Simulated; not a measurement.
# O6Li2Nb2, PBEsol: a self-consistent calculation at fixed positions

Program: an electronic-structure code (development build), plane waves with its own PAW datasets. The cell is a slab in vacuum. It was generated, and needn't be a real material.

## Input

Lengths are in Å, energies in eV and positions fractional. Keys for the starting density, mixing and convergence are left out.

```yaml
crystal:
  lattice:
    - [5.669257, 0.0, 0.0]
    - [-2.519127, -4.649156, 0.0]
    - [0.0, 0.0, 21.32234317]
  atoms:
    - { symbol: O, position: [0.064619, 0.605218, 0.51605828] }
    - { symbol: O, position: [0.198676, 0.195438, 0.42505841] }
    - { symbol: O, position: [0.007408, 0.081597, 0.56439023] }
    - { symbol: O, position: [0.551388, 0.130283, 0.5180158] }
    - { symbol: O, position: [0.680467, 0.728478, 0.46232167] }
    - { symbol: O, position: [0.769551, 0.266166, 0.40836296] }
    - { symbol: Li, position: [0.689081, 0.582305, 0.55062395] }
    - { symbol: Li, position: [0.302493, 0.864081, 0.42580729] }
    - { symbol: Nb, position: [0.923254, 0.179579, 0.48233359] }
    - { symbol: Nb, position: [0.248223, 0.845509, 0.59163704] }
kpoints:
  mp_grid: { grid: [4, 4, 1], shift: [0.0, 0.0, 0.0] }
magnetization:
  spin_polarized: false
scf:
  occupations: { method: fermi_dirac }
hamiltonian:
  pseudopotentials: { kind: paw }
  xc: pbesol
basis:
  ecutwfc: 420
efield:
  axis: 3
  dipole_correction: true
```

## Result

- Free energy: -12756.0684 eV per cell, -1275.6068 eV per atom (its zero depends on the PAW datasets)
- Energy extrapolated to zero smearing: -12755.8803 eV per cell
- Valence electrons: 68
- k-points at the start of the run: 10
- Spin: not polarised

Electrons near each atom are the smooth valence density's integral over a sphere (radii in Å: O 0.95, Li 1.40, Nb 1.40). The spheres may overlap, only waves up to 11 Å⁻¹ are summed, and the values aren't ionic charges.

| Atom | Electrons |
|---|---|
| O 1 | 5.58 |
| O 2 | 5.47 |
| O 3 | 5.57 |
| O 4 | 5.48 |
| O 5 | 5.39 |
| O 6 | 5.42 |
| Li 7 | 2.80 |
| Li 8 | 2.45 |
| Nb 9 | 11.82 |
| Nb 10 | 11.03 |

Long-wave Fourier components of the smooth valence density, as its integral over the cell times exp(-iG·r), in electrons:

| h k l | d, Å | Re | Im |
|---|---|---|---|
| 0 0 1 | 21.322 | -62.3 | 1.25 |
| 0 0 2 | 10.661 | 47.4 | -1.57 |
| 0 0 3 | 7.107 | -28.2 | 0.81 |
| 0 0 4 | 5.331 | 10.2 | 0.44 |
| 1 0 0 | 4.985 | 12.5 | -0.53 |
| 1 0 1 | 4.854 | -5.76 | 0.07 |
| 1 0 -1 | 4.854 | -17.8 | -1.40 |
| 1 -1 0 | 4.693 | -8.07 | 1.90 |
| 0 1 0 | 4.649 | 13.5 | -6.45 |
| 1 -1 1 | 4.584 | 10.6 | -5.14 |
| 1 -1 -1 | 4.584 | 3.14 | 0.05 |
| 0 1 1 | 4.542 | -19.5 | 8.97 |
| 0 1 -1 | 4.542 | -4.54 | 3.59 |
| 1 0 2 | 4.515 | -0.06 | 2.40 |

This state isn't known to be the ground state.
